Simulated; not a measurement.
# Sb, r2SCAN: a self-consistent calculation at fixed positions

Program: an electronic-structure code (development build), plane waves with its own PAW datasets. The cell matches entry 9013009 of the Crystallography Open Database, at 1.004 times its volume per atom.

## Input

Lengths are in Å, energies in eV and positions fractional. Keys for the starting density, mixing and convergence are left out.

```yaml
crystal:
  lattice:
    - [0.0, 2.30796881, 2.30796881]
    - [2.30796881, 0.0, 2.30796881]
    - [2.30796881, 2.30796881, 0.0]
  atoms:
    - { symbol: Sb, position: [0.0, 0.0, 0.0] }
kpoints:
  mp_grid: { grid: [7, 7, 7], shift: [0.0, 0.0, 0.0] }
magnetization:
  spin_polarized: false
scf:
  occupations: { method: fermi_dirac, width: 0.0469 }
  lower_state_search: "off"
hamiltonian:
  pseudopotentials: { kind: paw }
  xc: r2scan
basis:
  ecutwfc: 500
```

## Result

- Free energy: -6498.6023 eV per cell, -6498.6023 eV per atom (its zero depends on the PAW datasets)
- Energy extrapolated to zero smearing: -6498.5978 eV per cell
- Valence electrons: 15
- k-points at the start of the run: 20
- Spin: not polarised

Electrons near each atom are the smooth valence density's integral over a sphere (radii in Å: Sb 1.40). The spheres may overlap, only waves up to 11 Å⁻¹ are summed, and the values aren't ionic charges.

| Atom | Electrons |
|---|---|
| Sb 1 | 13.00 |

Long-wave Fourier components of the smooth valence density, as its integral over the cell times exp(-iG·r), in electrons:

| h k l | d, Å | Re | Im |
|---|---|---|---|
| 0 0 1 | 2.665 | 7.94 | 0.00 |
| 0 1 0 | 2.665 | 7.94 | 0.00 |
| 1 0 0 | 2.665 | 7.94 | 0.00 |
| 1 1 1 | 2.665 | 7.94 | 0.00 |
| 0 1 1 | 2.308 | 6.86 | 0.00 |
| 1 0 1 | 2.308 | 6.86 | 0.00 |
| 1 1 0 | 2.308 | 6.86 | 0.00 |
| 0 1 -1 | 1.632 | 4.49 | 0.00 |
| 1 0 -1 | 1.632 | 4.49 | 0.00 |
| 1 1 2 | 1.632 | 4.49 | 0.00 |
| 1 -1 0 | 1.632 | 4.49 | 0.00 |
| 1 2 1 | 1.632 | 4.49 | 0.00 |
| 2 1 1 | 1.632 | 4.49 | 0.00 |
| 0 1 2 | 1.392 | 3.47 | 0.00 |

This state isn't known to be the ground state.
